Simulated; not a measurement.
# V4O6, RPBE: a self-consistent calculation at fixed positions

Program: an electronic-structure code (development build), plane waves with its own PAW datasets. The cell is strained, with displaced atoms. It was generated, and needn't be a real material.

## Input

Lengths are in Å, energies in eV and positions fractional. Keys for the starting density, mixing and convergence are left out.

```yaml
crystal:
  lattice:
    - [5.47492888, -0.11808275, -0.0266929]
    - [3.13667042, 4.43058032, 0.06647973]
    - [3.17659698, 1.67714429, 4.06585849]
  atoms:
    - { symbol: V, position: [0.09271601, 0.09163085, 0.11126669] }
    - { symbol: V, position: [0.38542558, 0.39181975, 0.41537823] }
    - { symbol: V, position: [0.91380207, 0.90866615, 0.87490238] }
    - { symbol: V, position: [0.62579257, 0.608957, 0.56035974] }
    - { symbol: O, position: [0.70725738, 0.78753511, 0.26714372] }
    - { symbol: O, position: [0.24733983, 0.69225765, 0.80447458] }
    - { symbol: O, position: [0.80656351, 0.24129319, 0.70422556] }
    - { symbol: O, position: [0.29562884, 0.18771309, 0.75206377] }
    - { symbol: O, position: [0.73766918, 0.30623208, 0.2095979] }
    - { symbol: O, position: [0.17923021, 0.74991767, 0.32212873] }
kpoints:
  mp_grid: { grid: [4, 5, 5], shift: [0.0, 0.0, 0.5] }
magnetization:
  spin_polarized: false
scf:
  occupations: { method: fermi_dirac }
  lower_state_search: "off"
hamiltonian:
  pseudopotentials: { kind: paw }
  xc: rpbe
basis:
  ecutwfc: 420
```

## Result

- Free energy: -15051.5005 eV per cell, -1505.1501 eV per atom (its zero depends on the PAW datasets)
- Energy extrapolated to zero smearing: -15051.4079 eV per cell
- Valence electrons: 88
- k-points at the start of the run: 51
- Spin: not polarised

Electrons near each atom are the smooth valence density's integral over a sphere (radii in Å: V 1.40, O 0.95). The spheres may overlap, only waves up to 11 Å⁻¹ are summed, and the values aren't ionic charges.

| Atom | Electrons |
|---|---|
| V 1 | 17.24 |
| V 2 | 17.52 |
| V 3 | 17.42 |
| V 4 | 17.90 |
| O 5 | 7.30 |
| O 6 | 6.25 |
| O 7 | 6.69 |
| O 8 | 6.70 |
| O 9 | 6.29 |
| O 10 | 6.54 |

Long-wave Fourier components of the smooth valence density, as its integral over the cell times exp(-iG·r), in electrons:

| h k l | d, Å | Re | Im |
|---|---|---|---|
| 1 1 1 | 4.615 | 0.86 | 0.12 |
| 1 0 0 | 4.231 | 3.26 | 0.31 |
| 0 1 0 | 4.103 | 1.07 | 0.23 |
| 0 0 1 | 4.049 | -4.35 | -0.45 |
| 0 1 1 | 3.751 | 21.4 | 0.84 |
| 1 0 1 | 3.658 | 20.9 | 0.09 |
| 1 1 0 | 3.594 | 19.3 | 0.20 |
| 2 1 1 | 2.726 | -33.1 | 0.14 |
| 1 2 1 | 2.692 | -31.9 | -1.37 |
| 1 1 2 | 2.687 | -31.6 | -1.52 |
| 1 -1 0 | 2.556 | 21.9 | -1.84 |
| 1 0 -1 | 2.508 | 19.2 | -2.82 |
| 0 1 -1 | 2.427 | 19.7 | -3.21 |
| 1 2 2 | 2.356 | 0.94 | 0.88 |

This state isn't known to be the ground state.
